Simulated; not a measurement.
# Pr4Pb2Zn10, PBE: a self-consistent calculation at fixed positions

Program: an electronic-structure code (development build), plane waves with its own PAW datasets. The cell is strained, with displaced atoms. It was generated, and needn't be a real material.

## Input

Lengths are in Å, energies in eV and positions fractional. Keys for the starting density, mixing and convergence are left out.

```yaml
crystal:
  lattice:
    - [4.493514, -0.162227, 0.011108]
    - [2.548997, -8.176315, 0.108217]
    - [-0.022706, 0.112638, -9.226142]
  atoms:
    - { symbol: Pr, position: [0.794087, 0.417886, 0.758444] }
    - { symbol: Pr, position: [0.193811, 0.591153, 0.248081] }
    - { symbol: Pr, position: [0.977403, 0.019374, 0.989117] }
    - { symbol: Pr, position: [0.979741, 0.015994, 0.524532] }
    - { symbol: Pb, position: [0.435379, 0.107848, 0.749636] }
    - { symbol: Pb, position: [0.54071, 0.875919, 0.244451] }
    - { symbol: Zn, position: [0.161333, 0.644729, 0.890793] }
    - { symbol: Zn, position: [0.799527, 0.363022, 0.393193] }
    - { symbol: Zn, position: [0.824635, 0.375697, 0.115121] }
    - { symbol: Zn, position: [0.165626, 0.636314, 0.623894] }
    - { symbol: Zn, position: [0.362178, 0.306598, 0.004544] }
    - { symbol: Zn, position: [0.685579, 0.679716, 0.494049] }
    - { symbol: Zn, position: [0.670788, 0.670061, 0.018566] }
    - { symbol: Zn, position: [0.357536, 0.307871, 0.521403] }
    - { symbol: Zn, position: [0.622911, 0.787569, 0.752419] }
    - { symbol: Zn, position: [0.371882, 0.22186, 0.268703] }
kpoints:
  mp_grid: { grid: [4, 3, 2], shift: [0.0, 0.0, 0.5] }
magnetization:
  spin_polarized: false
scf:
  occupations: { method: fermi_dirac }
  lower_state_search: "off"
hamiltonian:
  pseudopotentials: { kind: paw }
  xc: pbe
basis:
  ecutwfc: 420
```

## Result

- Free energy: -84743.7896 eV per cell, -5296.4868 eV per atom (its zero depends on the PAW datasets)
- Energy extrapolated to zero smearing: -84742.8356 eV per cell
- Valence electrons: 200
- k-points at the start of the run: 12
- Spin: not polarised

Electrons near each atom are the smooth valence density's integral over a sphere (radii in Å: Pr 1.40, Pb 1.40, Zn 1.40). The spheres may overlap, only waves up to 11 Å⁻¹ are summed, and the values aren't ionic charges.

| Atom | Electrons |
|---|---|
| Pr 1 | 10.45 |
| Pr 2 | 10.45 |
| Pr 3 | 10.39 |
| Pr 4 | 10.41 |
| Pb 5 | 12.35 |
| Pb 6 | 12.22 |
| Zn 7 | 11.42 |
| Zn 8 | 11.38 |
| Zn 9 | 11.46 |
| Zn 10 | 11.40 |
| Zn 11 | 11.39 |
| Zn 12 | 11.37 |
| Zn 13 | 11.47 |
| Zn 14 | 11.44 |
| Zn 15 | 11.40 |
| Zn 16 | 11.32 |

Long-wave Fourier components of the smooth valence density, as its integral over the cell times exp(-iG·r), in electrons:

| h k l | d, Å | Re | Im |
|---|---|---|---|
| 0 0 1 | 9.224 | 0.48 | 2.71 |
| 0 1 0 | 8.077 | -21.5 | -1.24 |
| 0 1 -1 | 6.152 | 12.1 | -1.77 |
| 0 1 1 | 6.004 | -14.6 | 6.38 |
| 0 0 2 | 4.612 | 4.11 | -4.13 |
| 1 1 0 | 4.405 | -21.8 | 0.54 |
| 1 0 0 | 4.242 | -14.9 | 4.63 |
| 0 1 -2 | 4.048 | -10.1 | -5.86 |
| 0 2 0 | 4.039 | -24.1 | -5.29 |
| 1 1 -1 | 3.991 | 8.08 | -2.13 |
| 0 1 2 | 3.963 | -7.53 | -3.47 |
| 1 1 1 | 3.959 | -6.62 | -1.57 |
| 1 0 1 | 3.858 | 3.34 | 3.20 |
| 1 0 -1 | 3.849 | -1.47 | -3.30 |

This state isn't known to be the ground state.
